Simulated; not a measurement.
# W4C4, PBE: a self-consistent calculation at fixed positions

Program: an electronic-structure code (development build), plane waves with its own PAW datasets. The cell is strained, with displaced atoms. It was generated, and needn't be a real material.

## Input

Lengths are in Å, energies in eV and positions fractional. Keys for the starting density, mixing and convergence are left out.

```yaml
crystal:
  lattice:
    - [4.514183, 2.484993, -0.178969]
    - [-1.541379, 2.548474, 0.021298]
    - [2.831908, -0.096722, 5.771533]
  atoms:
    - { symbol: W, position: [0.993579, 0.974356, 0.023684] }
    - { symbol: W, position: [0.481767, 0.536044, 0.014681] }
    - { symbol: W, position: [0.259811, 0.760455, 0.508643] }
    - { symbol: W, position: [0.733133, 0.250136, 0.50796] }
    - { symbol: C, position: [0.228904, 0.148945, 0.241035] }
    - { symbol: C, position: [0.707633, 0.574713, 0.251553] }
    - { symbol: C, position: [0.486397, 0.891965, 0.730988] }
    - { symbol: C, position: [0.931549, 0.325194, 0.760286] }
kpoints:
  mp_grid: { grid: [4, 6, 3], shift: [0.5, 0.0, 0.5] }
magnetization:
  spin_polarized: false
scf:
  occupations: { method: fermi_dirac }
  lower_state_search: "off"
hamiltonian:
  pseudopotentials: { kind: paw }
  xc: pbe
basis:
  ecutwfc: 420
```

## Result

- Free energy: -42542.0960 eV per cell, -5317.7620 eV per atom (its zero depends on the PAW datasets)
- Energy extrapolated to zero smearing: -42542.0696 eV per cell
- Valence electrons: 72
- k-points at the start of the run: 36
- Spin: not polarised

Electrons near each atom are the smooth valence density's integral over a sphere (radii in Å: W 1.40, C 1.06). The spheres may overlap, only waves up to 11 Å⁻¹ are summed, and the values aren't ionic charges.

| Atom | Electrons |
|---|---|
| W 1 | 12.68 |
| W 2 | 12.77 |
| W 3 | 12.65 |
| W 4 | 12.89 |
| C 5 | 4.01 |
| C 6 | 3.99 |
| C 7 | 4.03 |
| C 8 | 3.81 |

Long-wave Fourier components of the smooth valence density, as its integral over the cell times exp(-iG·r), in electrons:

| h k l | d, Å | Re | Im |
|---|---|---|---|
| 0 0 1 | 5.861 | -0.18 | -1.60 |
| 1 0 0 | 4.830 | -2.45 | 0.17 |
| 1 0 1 | 4.592 | 1.20 | -1.35 |
| 1 0 -1 | 3.219 | 2.77 | -0.25 |
| 1 0 2 | 3.012 | -1.57 | -1.15 |
| 0 0 2 | 2.930 | 18.7 | -5.47 |
| 0 1 0 | 2.893 | 0.60 | 1.27 |
| 0 1 -1 | 2.876 | -0.68 | 1.24 |
| 1 -1 1 | 2.621 | 19.5 | -6.38 |
| 2 0 1 | 2.570 | 20.1 | 6.96 |
| 1 1 0 | 2.532 | 19.9 | -5.86 |
| 1 -1 0 | 2.435 | -0.45 | 0.50 |
| 2 0 0 | 2.415 | -0.36 | 1.50 |
| 0 1 1 | 2.381 | -0.45 | 2.58 |

This state isn't known to be the ground state.
